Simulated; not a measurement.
# Os4Th2, LDA with spin-orbit coupling: a self-consistent calculation at fixed positions

Program: an electronic-structure code (development build), plane waves with its own PAW datasets. The cell is strained, with displaced atoms. It was generated, and needn't be a real material.

## Input

Lengths are in Å, energies in eV and positions fractional. Keys for the starting density, mixing and convergence are left out.

```yaml
crystal:
  lattice:
    - [-0.023135, 3.907764, 3.805914]
    - [3.812758, -0.021967, 3.804745]
    - [3.773777, 3.867616, 0.017014]
  atoms:
    - { symbol: Os, position: [0.61885, 0.623861, 0.656206], spin: 2, spin_axis: [0.69837, 0.71573, 0.00315] }
    - { symbol: Os, position: [0.127666, 0.640276, 0.59668], spin: 2, spin_axis: [0.69837, 0.71573, 0.00315] }
    - { symbol: Os, position: [0.615246, 0.620785, 0.136543], spin: 2, spin_axis: [0.69837, 0.71573, 0.00315] }
    - { symbol: Os, position: [0.683193, 0.098102, 0.60456], spin: 2, spin_axis: [0.69837, 0.71573, 0.00315] }
    - { symbol: Th, position: [0.003022, 0.002691, 0.997489] }
    - { symbol: Th, position: [0.259589, 0.297893, 0.197598] }
kpoints:
  mp_grid: { grid: [4, 4, 4], shift: [0.0, 0.5, 0.0] }
magnetization:
  noncollinear: true
  spin_orbit: true
scf:
  occupations: { method: methfessel_paxton, width: 0.0591 }
hamiltonian:
  pseudopotentials: { kind: paw_fr }
  xc: lda
basis:
  ecutwfc: 420
```

## Result

- Free energy: -70471.9828 eV per cell, -11745.3305 eV per atom (its zero depends on the PAW datasets)
- Energy extrapolated to zero smearing: -70471.9828 eV per cell
- Valence electrons: 88
- k-points at the start of the run: 64
- Spin: spinor wavefunctions, with every site's spin moment under 0.01 μB

Electrons near each atom are the smooth valence density's integral over a sphere (radii in Å: Os 1.40, Th 1.40). The spheres may overlap, only waves up to 11 Å⁻¹ are summed, and the values aren't ionic charges.

| Atom | Electrons |
|---|---|
| Os 1 | 15.10 |
| Os 2 | 15.11 |
| Os 3 | 15.07 |
| Os 4 | 15.08 |
| Th 5 | 8.75 |
| Th 6 | 8.79 |

Long-wave Fourier components of the smooth valence density, as its integral over the cell times exp(-iG·r), in electrons:

| h k l | d, Å | Re | Im |
|---|---|---|---|
| 1 0 0 | 4.450 | -8.06 | 11.7 |
| 0 1 0 | 4.448 | -10.5 | 12.6 |
| 1 1 1 | 4.415 | -8.72 | -11.9 |
| 0 0 1 | 4.389 | -9.26 | 8.86 |
| 1 0 1 | 3.898 | -5.94 | -1.33 |
| 0 1 1 | 3.804 | -3.96 | -0.43 |
| 1 1 0 | 3.797 | 5.31 | 1.64 |
| 1 -1 0 | 2.745 | 7.26 | 4.91 |
| 2 1 1 | 2.726 | 5.30 | -2.71 |
| 0 1 -1 | 2.713 | 4.94 | -3.63 |
| 1 1 2 | 2.701 | 6.01 | 6.60 |
| 1 2 1 | 2.693 | 5.78 | -0.69 |
| 1 0 -1 | 2.682 | 4.60 | -2.69 |
| 2 0 1 | 2.352 | 13.0 | 7.71 |

This state isn't known to be the ground state.
